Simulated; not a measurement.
# F12Ta2Ag2, LDA: a self-consistent calculation at fixed positions

Program: an electronic-structure code (development build), plane waves with its own PAW datasets. The cell is a slab in vacuum. It was generated, and needn't be a real material.

## Input

Lengths are in Å, energies in eV and positions fractional. Keys for the starting density, mixing and convergence are left out.

```yaml
crystal:
  lattice:
    - [10.507279, 0.0, 0.0]
    - [-0.086568, 4.976796, 0.0]
    - [0.0, 0.0, 14.851309]
  atoms:
    - { symbol: F, position: [0.990146, 0.739336, 0.012898] }
    - { symbol: F, position: [0.370205, 0.286574, 0.153376] }
    - { symbol: F, position: [0.87427, 0.279314, 0.165451] }
    - { symbol: F, position: [0.477755, 0.722909, 0.025605] }
    - { symbol: F, position: [0.001458, 0.840224, 0.189044] }
    - { symbol: F, position: [0.471495, 0.828496, 0.213566] }
    - { symbol: F, position: [0.084388, 0.189513, 0.069416] }
    - { symbol: F, position: [0.597386, 0.197803, 0.044453] }
    - { symbol: F, position: [0.250274, 0.825342, 0.148285] }
    - { symbol: F, position: [0.78281, 0.817117, 0.086686] }
    - { symbol: F, position: [0.168866, 0.209605, 0.253504] }
    - { symbol: F, position: [0.640499, 0.192642, 0.286999] }
    - { symbol: Ta, position: [0.933674, 0.975704, 0.086268] }
    - { symbol: Ta, position: [0.324291, 0.030205, 0.246029] }
    - { symbol: Ag, position: [0.241928, 0.521681, 0.018037] }
    - { symbol: Ag, position: [0.618056, 0.508064, 0.156622] }
kpoints:
  mp_grid: { grid: [2, 4, 1], shift: [0.0, 0.5, 0.0] }
magnetization:
  spin_polarized: false
scf:
  occupations: { method: fermi_dirac }
  lower_state_search: "off"
hamiltonian:
  pseudopotentials: { kind: paw }
  xc: lda
basis:
  ecutwfc: 420
```

## Result

- Free energy: -43799.1913 eV per cell, -2737.4495 eV per atom (its zero depends on the PAW datasets)
- Energy extrapolated to zero smearing: -43799.0366 eV per cell
- Valence electrons: 148
- k-points at the start of the run: 4
- Spin: not polarised

Electrons near each atom are the smooth valence density's integral over a sphere (radii in Å: F 0.96, Ta 1.40, Ag 1.40). The spheres may overlap, only waves up to 11 Å⁻¹ are summed, and the values aren't ionic charges.

| Atom | Electrons |
|---|---|
| F 1 | 6.84 |
| F 2 | 6.64 |
| F 3 | 6.64 |
| F 4 | 6.48 |
| F 5 | 6.71 |
| F 6 | 6.66 |
| F 7 | 6.72 |
| F 8 | 6.50 |
| F 9 | 6.67 |
| F 10 | 6.78 |
| F 11 | 6.69 |
| F 12 | 6.51 |
| Ta 13 | 12.86 |
| Ta 14 | 11.62 |
| Ag 15 | 17.67 |
| Ag 16 | 17.66 |

Long-wave Fourier components of the smooth valence density, as its integral over the cell times exp(-iG·r), in electrons:

| h k l | d, Å | Re | Im |
|---|---|---|---|
| 0 0 1 | 14.851 | 86.5 | -90.8 |
| 1 0 0 | 10.506 | -6.52 | -13.5 |
| 1 0 1 | 8.577 | 0.96 | 2.72 |
| 1 0 -1 | 8.577 | 8.87 | -17.7 |
| 0 0 2 | 7.426 | -0.59 | -71.5 |
| 1 0 2 | 6.064 | 20.3 | -4.52 |
| 1 0 -2 | 6.064 | 10.0 | -0.88 |
| 2 0 0 | 5.253 | -0.62 | -6.84 |
| 0 1 0 | 4.977 | 2.89 | 0.84 |
| 2 0 1 | 4.952 | -0.83 | -0.78 |
| 2 0 -1 | 4.952 | 6.45 | -2.42 |
| 0 0 3 | 4.950 | -8.40 | -15.3 |
| 0 1 1 | 4.719 | -17.3 | 0.01 |
| 0 1 -1 | 4.719 | -2.16 | 23.1 |

This state isn't known to be the ground state.
